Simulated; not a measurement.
# O4Li2Cr2, r2SCAN with spin-orbit coupling: a self-consistent calculation at fixed positions

Program: an electronic-structure code (development build), plane waves with its own PAW datasets. The cell matches entry 1532839 of the Crystallography Open Database, at 1.047 times its volume per atom.

## Input

Lengths are in Å, energies in eV and positions fractional. Keys for the starting density, mixing and convergence are left out.

```yaml
crystal:
  lattice:
    - [5.891558, 0.0, 0.0]
    - [-1.47289, 2.55112, 0.0]
    - [0.0, -1.700743, 4.884622]
  atoms:
    - { symbol: O, position: [0.1208, 0.4832, 0.7248] }
    - { symbol: O, position: [0.6208, 0.4832, 0.7248] }
    - { symbol: O, position: [0.3792, 0.5168, 0.2752] }
    - { symbol: O, position: [0.8792, 0.5168, 0.2752] }
    - { symbol: Li, position: [0.0, 0.0, 0.0] }
    - { symbol: Li, position: [0.5, 0.0, 0.0] }
    - { symbol: Cr, position: [0.25, 0.0, 0.5], spin: 3, spin_axis: [0.0, -0.32882, 0.94439] }
    - { symbol: Cr, position: [0.75, 0.0, 0.5], spin: -3, spin_axis: [0.0, -0.32882, 0.94439] }
kpoints:
  mp_grid: { grid: [4, 7, 4], shift: [0.5, 0.0, 0.5] }
magnetization:
  noncollinear: true
  spin_orbit: true
scf:
  occupations: { method: gaussian, width: 0.1133 }
hamiltonian:
  pseudopotentials: { kind: paw_fr }
  xc: r2scan
basis:
  ecutwfc: 500
```

## Result

- Free energy: -9456.8133 eV per cell, -1182.1017 eV per atom (its zero depends on the PAW datasets)
- Energy extrapolated to zero smearing: -9456.8133 eV per cell
- Valence electrons: 58
- k-points at the start of the run: 56
- Spin: spinor wavefunctions
- Total spin moment of the cell: about (0.0, 0.0, 0.0) μB

Electrons near each atom are the smooth valence density's integral over a sphere (radii in Å: O 0.95, Li 1.40, Cr 1.40). The spheres may overlap, only waves up to 11 Å⁻¹ are summed, and the values aren't ionic charges. The spin moments are the program's own, under a smooth weight round each atom that overlaps its neighbours', so an atom can show some of a neighbour's spin and they needn't add up to the total.

| Atom | Electrons | Spin moment (x, y, z), μB |
|---|---|---|
| O 1 | 5.76 | 0.00, -0.04, 0.11 |
| O 2 | 5.76 | 0.00, 0.04, -0.11 |
| O 3 | 5.76 | 0.00, -0.04, 0.11 |
| O 4 | 5.76 | 0.00, 0.04, -0.11 |
| Li 5 | 3.13 | 0.00, 0.00, 0.00 |
| Li 6 | 3.13 | 0.00, 0.00, 0.00 |
| Cr 7 | 13.92 | 0.00, -0.84, 2.41 |
| Cr 8 | 13.92 | 0.00, 0.84, -2.41 |

Long-wave Fourier components of the smooth valence density, as its integral over the cell times exp(-iG·r), in electrons:

| h k l | d, Å | Re | Im |
|---|---|---|---|
| 0 0 1 | 4.885 | -22.0 | 0.00 |
| 2 -1 0 | 2.513 | -12.2 | 0.00 |
| 0 1 -1 | 2.513 | -12.2 | 0.00 |
| 2 0 0 | 2.513 | -12.2 | 0.00 |
| 0 0 2 | 2.442 | 4.76 | 0.00 |
| 0 1 0 | 2.409 | 4.04 | 0.00 |
| 2 -1 1 | 2.409 | 4.04 | 0.00 |
| 2 0 -1 | 2.409 | 4.05 | 0.00 |
| 2 -1 -1 | 2.094 | 29.6 | 0.00 |
| 2 0 1 | 2.094 | 29.6 | 0.00 |
| 0 1 -2 | 2.094 | 29.6 | 0.00 |
| 0 1 1 | 1.924 | -6.83 | 0.00 |
| 2 -1 2 | 1.924 | -6.83 | 0.00 |
| 2 0 -2 | 1.924 | -6.85 | 0.00 |

This state isn't known to be the ground state.
